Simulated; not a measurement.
# O8TaRb3, PBE: a self-consistent calculation at fixed positions

Program: an electronic-structure code (development build), plane waves with its own PAW datasets. The cell is strained, with displaced atoms. It was generated, and needn't be a real material.

## Input

Lengths are in Å, energies in eV and positions fractional. Keys for the starting density, mixing and convergence are left out.

```yaml
crystal:
  lattice:
    - [-3.805901, 3.588394, 4.214829]
    - [3.518064, -3.559762, 3.937967]
    - [3.844777, 3.598638, -4.189779]
  atoms:
    - { symbol: O, position: [0.340201, 0.340659, 0.272098] }
    - { symbol: O, position: [0.648686, 0.939521, 0.992254] }
    - { symbol: O, position: [0.05562, 0.062527, 0.728143] }
    - { symbol: O, position: [0.91743, 0.642132, 0.991946] }
    - { symbol: Ta, position: [0.006844, 0.005955, 0.001823] }
    - { symbol: Rb, position: [0.499878, 0.504445, 0.995886] }
    - { symbol: O, position: [0.276945, 0.275816, 0.432845] }
    - { symbol: O, position: [0.719402, 0.13987, 0.992358] }
    - { symbol: O, position: [0.838365, 0.835475, 0.563813] }
    - { symbol: O, position: [0.15087, 0.740627, 0.000454] }
    - { symbol: Rb, position: [0.759946, 0.265948, 0.505729] }
    - { symbol: Rb, position: [0.262397, 0.74619, 0.50791] }
kpoints:
  mp_grid: { grid: [4, 4, 4], shift: [0.0, 0.5, 0.0] }
magnetization:
  spin_polarized: false
scf:
  occupations: { method: fermi_dirac }
  lower_state_search: "off"
hamiltonian:
  pseudopotentials: { kind: paw }
  xc: pbe
basis:
  ecutwfc: 420
```

## Result

- Free energy: -24267.8981 eV per cell, -2022.3248 eV per atom (its zero depends on the PAW datasets)
- Energy extrapolated to zero smearing: -24267.8964 eV per cell
- Valence electrons: 88
- k-points at the start of the run: 32
- Spin: not polarised

Electrons near each atom are the smooth valence density's integral over a sphere (radii in Å: O 0.95, Ta 1.40, Rb 1.40). The spheres may overlap, only waves up to 11 Å⁻¹ are summed, and the values aren't ionic charges.

| Atom | Electrons |
|---|---|
| O 1 | 5.68 |
| O 2 | 6.04 |
| O 3 | 5.77 |
| O 4 | 5.59 |
| Ta 5 | 11.06 |
| Rb 6 | 7.47 |
| O 7 | 5.62 |
| O 8 | 6.02 |
| O 9 | 5.73 |
| O 10 | 5.60 |
| Rb 11 | 7.48 |
| Rb 12 | 7.49 |

Long-wave Fourier components of the smooth valence density, as the integral over the cell of the density times exp(-iG·r), in electrons:

| h k l | d, Å | Re | Im |
|---|---|---|---|
| 1 0 -1 | 5.653 | 12.2 | -0.09 |
| 1 0 0 | 5.407 | 10.9 | 0.44 |
| 0 1 -1 | 5.367 | 13.4 | -0.44 |
| 0 1 0 | 5.275 | 11.1 | 0.04 |
| 0 0 1 | 5.167 | 13.4 | 1.31 |
| 1 -1 0 | 5.110 | 13.3 | 0.24 |
| 1 1 -1 | 4.069 | 0.63 | -0.95 |
| 1 -1 -1 | 3.675 | 2.93 | 0.28 |
| 1 -1 1 | 3.593 | 2.11 | -1.27 |
| 2 0 -1 | 3.270 | 15.5 | -19.6 |
| 1 1 -2 | 3.266 | 14.2 | 15.9 |
| 1 1 0 | 3.131 | 13.1 | 14.9 |
| 1 0 -2 | 3.111 | -0.86 | 15.4 |
| 0 2 -1 | 3.103 | 15.6 | -18.0 |

This state isn't known to be the ground state.
